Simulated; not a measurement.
# Nb, a composed functional: a self-consistent calculation at fixed positions

Program: an electronic-structure code (development build), plane waves with its own PAW datasets. The system is an isolated atom, molecule or cluster in a periodic box.

## Input

Lengths are in Å, energies in eV and positions fractional. Keys for the starting density, mixing and convergence are left out.

```yaml
crystal:
  lattice:
    - [9.955825, 0.0, 0.0]
    - [0.0, 11.348139, 0.0]
    - [0.0, 0.0, 10.761039]
  atoms:
    - { symbol: Nb, position: [0.97766, 0.331712, 0.360359] }
kpoints:
  mp_grid: { grid: [1, 1, 1], shift: [0.0, 0.0, 0.0] }
magnetization:
  spin_polarized: false
scf:
  occupations: { method: fermi_dirac }
  lower_state_search: "off"
hamiltonian:
  pseudopotentials: { kind: paw }
  xc: { exchange: r2scan, correlation: pbesol }
basis:
  ecutwfc: 500
```

## Result

- Free energy: -4560.8757 eV per cell, -4560.8757 eV per atom (its zero depends on the PAW datasets)
- Energy extrapolated to zero smearing: -4560.6715 eV per cell
- Valence electrons: 13
- k-points at the start of the run: 1
- Spin: not polarised

Electrons near each atom are the smooth valence density's integral over a sphere (radii in Å: Nb 1.40). The spheres may overlap, only waves up to 11 Å⁻¹ are summed, and the values aren't ionic charges.

| Atom | Electrons |
|---|---|
| Nb 1 | 10.80 |

Long-wave Fourier components of the smooth valence density, as its integral over the cell times exp(-iG·r), in electrons:

| h k l | d, Å | Re | Im |
|---|---|---|---|
| 0 1 0 | 11.348 | -5.99 | -10.6 |
| 0 0 1 | 10.761 | -7.77 | -9.35 |
| 1 0 0 | 9.956 | 11.9 | 1.68 |
| 0 1 1 | 7.809 | -4.08 | 10.7 |
| 0 1 -1 | 7.809 | 11.3 | 2.05 |
| 1 1 0 | 7.484 | -4.13 | -10.6 |
| 1 -1 0 | 7.484 | -6.89 | 8.99 |
| 1 0 1 | 7.308 | -5.92 | -9.60 |
| 1 0 -1 | 7.308 | -8.35 | 7.58 |
| 1 1 1 | 6.144 | -5.16 | 9.34 |
| 1 1 -1 | 6.144 | 10.1 | 3.36 |
| 1 -1 1 | 6.144 | 10.7 | -0.42 |
| 1 -1 -1 | 6.144 | -2.37 | -10.4 |
| 0 2 0 | 5.674 | -5.33 | 8.81 |

A later search on this cell and these settings reached a state 443 meV per atom lower, so the state above isn't the ground state.
